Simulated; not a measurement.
# Cl2HgGe4, a composed functional: a self-consistent calculation at fixed positions

Program: an electronic-structure code (development build), plane waves with its own PAW datasets. The cell is a known structure type with other elements put in, at an estimated volume. It was generated, and needn't be a real material.

## Input

Lengths are in Å, energies in eV and positions fractional. Keys for the starting density, mixing and convergence are left out.

```yaml
crystal:
  lattice:
    - [0.0, 5.634268, 0.0]
    - [5.634268, 0.0, 0.0]
    - [2.817134, 2.817134, -5.300634]
  atoms:
    - { symbol: Cl, position: [0.75, 0.25, 0.5] }
    - { symbol: Hg, position: [0.0, 0.0, 0.0] }
    - { symbol: Ge, position: [0.403, 0.413, 0.724] }
    - { symbol: Ge, position: [0.587, 0.127, 0.276] }
    - { symbol: Ge, position: [0.873, 0.863, 0.724] }
    - { symbol: Ge, position: [0.137, 0.597, 0.276] }
    - { symbol: Cl, position: [0.5, 0.5, 0.0] }
kpoints:
  mp_grid: { grid: [2, 2, 2], shift: [0, 0, 0] }
magnetization:
  spin_polarized: false
scf:
  occupations: { method: methfessel_paxton, width: 0.0286 }
hamiltonian:
  pseudopotentials: { kind: paw }
  xc: { preset: r2scan0, exx: 0.217 }
basis:
  ecutwfc: 500
```

## Result

The hybrid ran on the mesh above. Its free energy and density were then corrected to a 4×4×4 mesh, by adding the change that an r2SCAN run showed between the two meshes.

- Free energy: -33194.3453 eV per cell, -4742.0493 eV per atom (its zero depends on the PAW datasets)
- Valence electrons: 90
- k-points at the start of the run: 4
- Spin: not polarised

Electrons near each atom are the smooth valence density's integral over a sphere (radii in Å: Cl 1.28, Hg 1.40, Ge 1.40). The spheres may overlap, only waves up to 11 Å⁻¹ are summed, and the values aren't ionic charges.

| Atom | Electrons |
|---|---|
| Cl 1 | 6.43 |
| Hg 2 | 18.84 |
| Ge 3 | 12.78 |
| Ge 4 | 12.78 |
| Ge 5 | 12.78 |
| Ge 6 | 12.78 |
| Cl 7 | 6.47 |

Long-wave Fourier components of the smooth valence density, as its integral over the cell times exp(-iG·r), in electrons:

| h k l | d, Å | Re | Im |
|---|---|---|---|
| 0 0 1 | 5.301 | 8.99 | 0.00 |
| 0 1 0 | 4.975 | 7.59 | -4.04 |
| 0 1 1 | 4.975 | 7.59 | 4.04 |
| 1 0 0 | 4.975 | 7.59 | 4.04 |
| 1 0 1 | 4.975 | 7.59 | -4.04 |
| 1 1 1 | 3.984 | 15.9 | 0.00 |
| 1 -1 0 | 3.984 | 15.9 | 0.00 |
| 1 1 0 | 3.185 | 20.4 | 38.5 |
| 1 1 2 | 3.185 | 20.4 | -38.5 |
| 1 -1 1 | 3.185 | 20.4 | 38.5 |
| 1 -1 -1 | 3.185 | 20.4 | -38.5 |
| 0 1 2 | 2.994 | 13.3 | -3.88 |
| 0 1 -1 | 2.994 | 13.3 | 3.88 |
| 1 0 2 | 2.994 | 13.3 | 3.88 |

This state isn't known to be the ground state.
